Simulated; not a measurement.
# Ge6ZrCo6, a composed functional: a self-consistent calculation at fixed positions

Program: an electronic-structure code (development build), plane waves with its own PAW datasets. The cell is strained, with displaced atoms. It was generated, and needn't be a real material.

## Input

Lengths are in Å, energies in eV and positions fractional. Keys for the starting density, mixing and convergence are left out.

```yaml
crystal:
  lattice:
    - [2.60633, 4.40583, -0.045959]
    - [-2.434817, 4.306807, -0.080817]
    - [0.053778, -0.112923, 7.836258]
  atoms:
    - { symbol: Ge, position: [0.426868, 0.286626, 0.971746] }
    - { symbol: Ge, position: [0.706287, 0.639079, 0.021463] }
    - { symbol: Ge, position: [0.95689, 0.98521, 0.333962] }
    - { symbol: Ge, position: [0.059357, 0.919535, 0.635379] }
    - { symbol: Zr, position: [0.996459, 0.923843, 0.983484] }
    - { symbol: Co, position: [0.499596, 0.446286, 0.230672] }
    - { symbol: Co, position: [0.506832, 0.956971, 0.236192] }
    - { symbol: Co, position: [0.989522, 0.504641, 0.259317] }
    - { symbol: Co, position: [0.986797, 0.55897, 0.758249] }
    - { symbol: Co, position: [0.47074, 0.05863, 0.742608] }
    - { symbol: Co, position: [0.49201, 0.54313, 0.759561] }
    - { symbol: Ge, position: [0.327551, 0.392606, 0.489133] }
    - { symbol: Ge, position: [0.722111, 0.669697, 0.504893] }
kpoints:
  mp_grid: { grid: [4, 4, 3], shift: [0.5, 0.0, 0.5] }
magnetization:
  spin_polarized: false
scf:
  occupations: { method: fermi_dirac }
  lower_state_search: "off"
hamiltonian:
  pseudopotentials: { kind: paw }
  xc: { exchange: b88, correlation: lda }
basis:
  ecutwfc: 420
```

## Result

- Free energy: -61261.6262 eV per cell, -4712.4328 eV per atom (its zero depends on the PAW datasets)
- Energy extrapolated to zero smearing: -61261.4648 eV per cell
- Valence electrons: 198
- k-points at the start of the run: 24
- Spin: not polarised

Electrons near each atom are the smooth valence density's integral over a sphere (radii in Å: Ge 1.40, Zr 1.40, Co 1.39). The spheres may overlap, only waves up to 11 Å⁻¹ are summed, and the values aren't ionic charges.

| Atom | Electrons |
|---|---|
| Ge 1 | 13.90 |
| Ge 2 | 13.69 |
| Ge 3 | 13.32 |
| Ge 4 | 13.46 |
| Zr 5 | 10.31 |
| Co 6 | 17.19 |
| Co 7 | 17.19 |
| Co 8 | 17.27 |
| Co 9 | 17.34 |
| Co 10 | 17.30 |
| Co 11 | 17.28 |
| Ge 12 | 13.37 |
| Ge 13 | 13.34 |

Long-wave Fourier components of the smooth valence density, as its integral over the cell times exp(-iG·r), in electrons:

| h k l | d, Å | Re | Im |
|---|---|---|---|
| 0 0 1 | 7.833 | -1.42 | -0.17 |
| 1 0 0 | 4.437 | -19.9 | 5.61 |
| 1 1 0 | 4.352 | -20.0 | 20.1 |
| 0 1 0 | 4.287 | -24.0 | 14.3 |
| 0 0 2 | 3.917 | -40.6 | -0.36 |
| 1 0 -1 | 3.864 | -23.8 | 7.67 |
| 1 0 1 | 3.857 | -2.93 | 4.45 |
| 1 1 -1 | 3.853 | 1.07 | -2.50 |
| 0 1 -1 | 3.804 | 2.98 | -4.54 |
| 1 1 1 | 3.758 | -4.54 | -0.07 |
| 0 1 1 | 3.719 | -7.91 | -5.27 |
| 1 1 -2 | 2.955 | 16.6 | 1.94 |
| 1 0 -2 | 2.939 | 7.93 | 0.65 |
| 1 0 2 | 2.933 | 7.34 | 11.0 |

This state isn't known to be the ground state.
